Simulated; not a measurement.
# O12Ba4Mo2Mn2, PBE +U: a self-consistent calculation at fixed positions

Program: an electronic-structure code (development build), plane waves with its own PAW datasets. The cell matches entry 7222334 of the Crystallography Open Database, at 1.042 times its volume per atom.

## Input

Lengths are in Å, energies in eV and positions fractional. Keys for the starting density, mixing and convergence are left out.

```yaml
crystal:
  lattice:
    - [4.14662591, 8.29325181, 4.14662591]
    - [4.14662591, 0.0, 4.14662591]
    - [-4.14662591, 0.0, 4.14662591]
  atoms:
    - { symbol: O, position: [0.0, 0.264, 0.736], spin: 0.0 }
    - { symbol: O, position: [0.5, 0.264, 0.236], spin: 0.0 }
    - { symbol: O, position: [0.264, 0.736, 0.0], spin: 0.0 }
    - { symbol: O, position: [0.764, 0.736, 0.5], spin: 0.0 }
    - { symbol: O, position: [0.0, 0.736, 0.264], spin: 0.0 }
    - { symbol: O, position: [0.5, 0.736, 0.764], spin: 0.0 }
    - { symbol: O, position: [0.236, 0.264, 0.5], spin: 0.0 }
    - { symbol: O, position: [0.736, 0.264, 0.0], spin: 0.0 }
    - { symbol: O, position: [0.0, 0.264, 0.264], spin: 0.0 }
    - { symbol: O, position: [0.5, 0.264, 0.764], spin: 0.0 }
    - { symbol: O, position: [0.0, 0.736, 0.736], spin: 0.0 }
    - { symbol: O, position: [0.5, 0.736, 0.236], spin: 0.0 }
    - { symbol: Ba, position: [0.25, 0.25, 0.0], spin: 0.0 }
    - { symbol: Ba, position: [0.75, 0.25, 0.5], spin: 0.0 }
    - { symbol: Ba, position: [0.25, 0.75, 0.5], spin: 0.0 }
    - { symbol: Ba, position: [0.75, 0.75, 0.0], spin: 0.0 }
    - { symbol: Mo, position: [0.0, 0.5, 0.5], spin: 2.0 }
    - { symbol: Mo, position: [0.5, 0.5, 0.0], spin: -2.0 }
    - { symbol: Mn, position: [0.0, 0.0, 0.0], spin: 4.5 }
    - { symbol: Mn, position: [0.5, 0.0, 0.5], spin: -4.5 }
kpoints:
  mp_grid: { grid: [2, 4, 3], shift: [0.5, 0.0, 0.0] }
magnetization:
  spin_polarized: true
scf:
  occupations: { method: fermi_dirac }
hamiltonian:
  pseudopotentials: { kind: paw }
  xc: pbe
  hubbard:
    projectors: all-electron-ortho-atomic
    sites:
      - { species: Mn, l: d, u_eff: 1.93 }
      - { species: Mo, l: d, u_eff: 3.52 }
basis:
  ecutwfc: 420
```

## Result

- Free energy: -48325.1789 eV per cell, -2416.2589 eV per atom (its zero depends on the PAW datasets)
- Energy extrapolated to zero smearing: -48325.1715 eV per cell
- Valence electrons: 170
- k-points at the start of the run: 8
- Spin: collinear
- Total spin moment of the cell: about 0.0 μB

Electrons near each atom are the smooth valence density's integral over a sphere (radii in Å: O 0.95, Ba 1.40, Mo 1.40, Mn 1.40). The spheres may overlap, only waves up to 11 Å⁻¹ are summed, and the values aren't ionic charges. The spin moments are the program's own, from other spheres that don't overlap.

| Atom | Electrons | Spin moment, μB |
|---|---|---|
| O 1 | 5.68 | 0.02 |
| O 2 | 5.68 | -0.02 |
| O 3 | 5.68 | 0.01 |
| O 4 | 5.68 | -0.01 |
| O 5 | 5.68 | 0.02 |
| O 6 | 5.68 | -0.02 |
| O 7 | 5.68 | -0.01 |
| O 8 | 5.68 | 0.01 |
| O 9 | 5.68 | 0.02 |
| O 10 | 5.68 | -0.02 |
| O 11 | 5.68 | 0.02 |
| O 12 | 5.68 | -0.02 |
| Ba 13 | 7.36 | 0.00 |
| Ba 14 | 7.36 | 0.00 |
| Ba 15 | 7.36 | 0.00 |
| Ba 16 | 7.36 | 0.00 |
| Mo 17 | 13.40 | 0.03 |
| Mo 18 | 13.40 | -0.03 |
| Mn 19 | 14.12 | 4.15 |
| Mn 20 | 14.12 | -4.15 |

Long-wave Fourier components of the smooth valence density, as its integral over the cell times exp(-iG·r), in electrons:

| h k l | d, Å | Re | Im |
|---|---|---|---|
| 0 1 0 | 4.788 | -1.57 | 0.00 |
| 1 0 1 | 4.788 | -1.57 | 0.00 |
| 1 0 -1 | 4.788 | -1.57 | 0.00 |
| 2 1 0 | 4.788 | -1.57 | 0.00 |
| 1 1 1 | 4.147 | 42.9 | 0.00 |
| 1 1 -1 | 4.147 | 42.9 | 0.00 |
| 2 0 0 | 4.147 | 42.9 | 0.00 |
| 0 0 2 | 2.932 | 30.7 | 0.00 |
| 2 2 0 | 2.932 | 30.7 | 0.00 |
| 1 -1 1 | 2.932 | 30.7 | 0.00 |
| 1 -1 -1 | 2.932 | 30.7 | 0.00 |
| 3 1 1 | 2.932 | 30.7 | 0.00 |
| 3 1 -1 | 2.932 | 30.7 | 0.00 |
| 0 1 2 | 2.501 | 7.64 | 0.00 |

This state isn't known to be the ground state.
